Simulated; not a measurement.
# Co2Ca2Ge2, PBE: a self-consistent calculation at fixed positions

Program: an electronic-structure code (development build), plane waves with its own PAW datasets. The cell is disordered. It was generated, and needn't be a real material.

## Input

Lengths are in Å, energies in eV and positions fractional. Keys for the starting density, mixing and convergence are left out.

```yaml
crystal:
  lattice:
    - [5.872891, -0.936339, 0.798331]
    - [-0.464522, 4.50987, 1.85737]
    - [1.241925, -0.835475, 4.845249]
  atoms:
    - { symbol: Co, position: [0.667533, 0.52947, 0.444053] }
    - { symbol: Co, position: [0.775751, 0.49037, 0.897467] }
    - { symbol: Ca, position: [0.49859, 0.89455, 0.088613] }
    - { symbol: Ca, position: [0.152968, 0.208918, 0.603085] }
    - { symbol: Ge, position: [0.940073, 0.051856, 0.238839] }
    - { symbol: Ge, position: [0.232521, 0.685617, 0.794175] }
kpoints:
  mp_grid: { grid: [4, 4, 4], shift: [0.5, 0.5, 0.5] }
magnetization:
  spin_polarized: false
scf:
  occupations: { method: fermi_dirac }
  lower_state_search: "off"
hamiltonian:
  pseudopotentials: { kind: paw }
  xc: pbe
basis:
  ecutwfc: 420
```

## Result

- Free energy: -22473.6889 eV per cell, -3745.6148 eV per atom (its zero depends on the PAW datasets)
- Energy extrapolated to zero smearing: -22473.5417 eV per cell
- Valence electrons: 82
- k-points at the start of the run: 32
- Spin: not polarised

Electrons near each atom are the smooth valence density's integral over a sphere (radii in Å: Co 1.39, Ca 1.40, Ge 1.40). The spheres may overlap, only waves up to 11 Å⁻¹ are summed, and the values aren't ionic charges.

| Atom | Electrons |
|---|---|
| Co 1 | 16.30 |
| Co 2 | 16.36 |
| Ca 3 | 8.53 |
| Ca 4 | 8.64 |
| Ge 5 | 12.78 |
| Ge 6 | 12.89 |

Long-wave Fourier components of the smooth valence density, as its integral over the cell times exp(-iG·r), in electrons:

| h k l | d, Å | Re | Im |
|---|---|---|---|
| 1 0 0 | 5.286 | 4.16 | 14.2 |
| 0 1 0 | 4.610 | -15.1 | 6.23 |
| 1 0 1 | 4.545 | 15.0 | 2.38 |
| 0 0 1 | 4.466 | 2.32 | 3.97 |
| 1 -1 0 | 4.108 | 4.99 | -7.71 |
| 0 1 1 | 3.801 | -1.23 | -11.8 |
| 1 1 1 | 3.314 | -2.78 | -0.68 |
| 1 -1 1 | 3.164 | -12.1 | -13.8 |
| 1 1 0 | 3.065 | 13.0 | -27.3 |
| 2 0 1 | 2.908 | 5.98 | -7.44 |
| 1 -1 -1 | 2.900 | -27.5 | 16.7 |
| 1 0 -1 | 2.846 | -10.4 | 0.52 |
| 0 1 -1 | 2.826 | 8.75 | 23.2 |
| 2 -1 0 | 2.644 | 28.8 | 17.3 |

This state isn't known to be the ground state.
